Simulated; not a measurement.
# EuRbO2, r2SCAN: a self-consistent calculation at fixed positions

Program: an electronic-structure code (development build), plane waves with its own PAW datasets. The cell is a slab in vacuum. It was generated, and needn't be a real material.

## Input

Lengths are in Å, energies in eV and positions fractional. Keys for the starting density, mixing and convergence are left out.

```yaml
crystal:
  lattice:
    - [6.702362, 0.0, 0.0]
    - [0.861735, -3.433802, 0.0]
    - [0.0, 0.0, 16.933969]
  atoms:
    - { symbol: Eu, position: [0.479328, 0.476667, 0.035069], spin: 7.0 }
    - { symbol: Rb, position: [0.95991, 0.647013, 0.112789] }
    - { symbol: O, position: [0.584243, 0.408372, 0.153512] }
    - { symbol: O, position: [0.283382, 0.020371, 0.076924] }
kpoints:
  mp_grid: { grid: [3, 5, 1], shift: [0.5, 0.5, 0.0] }
magnetization:
  spin_polarized: true
scf:
  occupations: { method: methfessel_paxton, width: 0.0211 }
hamiltonian:
  pseudopotentials: { kind: paw }
  xc: r2scan
basis:
  ecutwfc: 500
```

## Result

- Free energy: -13195.2469 eV per cell, -3298.8117 eV per atom (its zero depends on the PAW datasets)
- Energy extrapolated to zero smearing: -13195.2469 eV per cell
- Valence electrons: 38
- k-points at the start of the run: 8
- Spin: collinear
- Total spin moment of the cell: about 6.0 μB

Electrons near each atom are the smooth valence density's integral over a sphere (radii in Å: Eu 1.40, Rb 1.40, O 0.95). The spheres may overlap, only waves up to 11 Å⁻¹ are summed, and the values aren't ionic charges. The spin moments are the program's own, from other spheres that don't overlap.

| Atom | Electrons | Spin moment, μB |
|---|---|---|
| Eu 1 | 15.05 | 6.21 |
| Rb 2 | 7.48 | 0.01 |
| O 3 | 5.46 | -0.64 |
| O 4 | 5.59 | -0.23 |

Long-wave Fourier components of the smooth valence density, as its integral over the cell times exp(-iG·r), in electrons:

| h k l | d, Å | Re | Im |
|---|---|---|---|
| 0 0 1 | 16.934 | 31.4 | -17.2 |
| 0 0 2 | 8.467 | 16.4 | -25.0 |
| 1 0 0 | 6.501 | -13.8 | -2.99 |
| 1 0 1 | 6.069 | -12.0 | -0.51 |
| 1 0 -1 | 6.069 | -13.0 | -7.43 |
| 0 0 3 | 5.645 | 2.50 | -21.6 |
| 1 0 2 | 5.156 | -11.0 | -0.64 |
| 1 0 -2 | 5.156 | -8.95 | -10.6 |
| 1 0 3 | 4.262 | -12.6 | -0.56 |
| 1 0 -3 | 4.262 | -4.01 | -10.3 |
| 0 0 4 | 4.234 | -3.64 | -12.9 |
| 1 0 4 | 3.548 | -15.1 | 2.72 |
| 1 0 -4 | 3.548 | -1.26 | -7.47 |
| 0 1 0 | 3.434 | -12.8 | -1.09 |

This state isn't known to be the ground state.
